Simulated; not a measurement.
# Na6Co2O6B, a composed functional: a self-consistent calculation at fixed positions

Program: an electronic-structure code (development build), plane waves with its own PAW datasets. The cell is a crystal's, with a point defect. It was generated, and needn't be a real material.

## Input

Lengths are in Å, energies in eV and positions fractional. Keys for the starting density, mixing and convergence are left out.

```yaml
crystal:
  lattice:
    - [5.837731, 0.001055, -0.075424]
    - [0.499402, 5.931112, 0.003929]
    - [0.006466, 2.771475, 5.813197]
  atoms:
    - { symbol: Na, position: [0.41776, 0.230951, 0.707521] }
    - { symbol: Na, position: [0.571343, 0.781262, 0.249687] }
    - { symbol: Co, position: [0.342699, 0.168265, 0.329084], spin: 3.0 }
    - { symbol: Co, position: [0.59619, 0.821984, 0.682646], spin: 3.0 }
    - { symbol: Na, position: [0.880636, 0.23688, 0.053188] }
    - { symbol: Na, position: [0.161096, 0.75613, 0.037736] }
    - { symbol: O, position: [0.332371, 0.86711, 0.615481] }
    - { symbol: O, position: [0.716816, 0.109929, 0.349786] }
    - { symbol: O, position: [0.268511, 0.484893, 0.329236] }
    - { symbol: O, position: [0.73167, 0.533158, 0.654162] }
    - { symbol: O, position: [0.230547, 0.071577, 0.114058] }
    - { symbol: O, position: [0.770604, 0.881902, 0.935107] }
    - { symbol: Na, position: [0.033469, 0.768621, 0.403153] }
    - { symbol: Na, position: [0.938017, 0.271997, 0.544254] }
    - { symbol: B, position: [0.491836, 0.418831, 0.0716] }
kpoints:
  mp_grid: { grid: [3, 4, 3], shift: [0.0, 0.0, 0.0] }
magnetization:
  spin_polarized: true
scf:
  occupations: { method: gaussian, width: 0.195 }
hamiltonian:
  pseudopotentials: { kind: paw }
  xc: { exchange: r2scan, correlation: pbesol }
basis:
  ecutwfc: 500
```

## Result

- Free energy: -22788.3633 eV per cell, -1519.2242 eV per atom (its zero depends on the PAW datasets)
- Energy extrapolated to zero smearing: -22788.3610 eV per cell
- Valence electrons: 127
- k-points at the start of the run: 19
- Spin: collinear
- Total spin moment of the cell: about 7.0 μB

Electrons near each atom are the smooth valence density's integral over a sphere (radii in Å: Na 1.40, Co 1.39, O 0.95, B 1.15). The spheres may overlap, only waves up to 11 Å⁻¹ are summed, and the values aren't ionic charges. The spin moments are the program's own, from other spheres that don't overlap.

| Atom | Electrons | Spin moment, μB |
|---|---|---|
| Na 1 | 8.35 | 0.00 |
| Na 2 | 8.46 | 0.00 |
| Co 3 | 17.34 | 2.23 |
| Co 4 | 17.71 | 2.45 |
| Na 5 | 8.69 | 0.00 |
| Na 6 | 8.78 | 0.00 |
| O 7 | 5.93 | 0.34 |
| O 8 | 5.61 | 0.22 |
| O 9 | 5.70 | 0.13 |
| O 10 | 5.63 | 0.25 |
| O 11 | 5.69 | 0.25 |
| O 12 | 5.58 | 0.22 |
| Na 13 | 8.41 | 0.00 |
| Na 14 | 8.38 | 0.00 |
| B 15 | 2.25 | -0.01 |

Long-wave Fourier components of the smooth valence density, as its integral over the cell times exp(-iG·r), in electrons:

| h k l | d, Å | Re | Im |
|---|---|---|---|
| 1 0 0 | 5.810 | -16.1 | -3.80 |
| 0 0 1 | 5.808 | -16.4 | -10.4 |
| 0 1 0 | 5.349 | 21.5 | 1.92 |
| 0 1 1 | 5.214 | -12.0 | -0.42 |
| 1 0 -1 | 4.218 | 29.3 | 9.68 |
| 1 1 0 | 4.143 | -18.4 | -7.34 |
| 1 0 1 | 4.005 | -10.5 | -7.11 |
| 1 1 1 | 3.979 | 27.3 | -1.51 |
| 1 -1 -1 | 3.789 | 8.30 | 2.89 |
| 1 -1 0 | 3.756 | 0.13 | 2.82 |
| 0 1 -1 | 3.290 | 12.5 | 6.78 |
| 0 1 2 | 3.196 | 2.85 | -0.94 |
| 1 1 -1 | 2.980 | 3.22 | 6.72 |
| 0 2 1 | 2.964 | -16.8 | 1.11 |

This state isn't known to be the ground state.
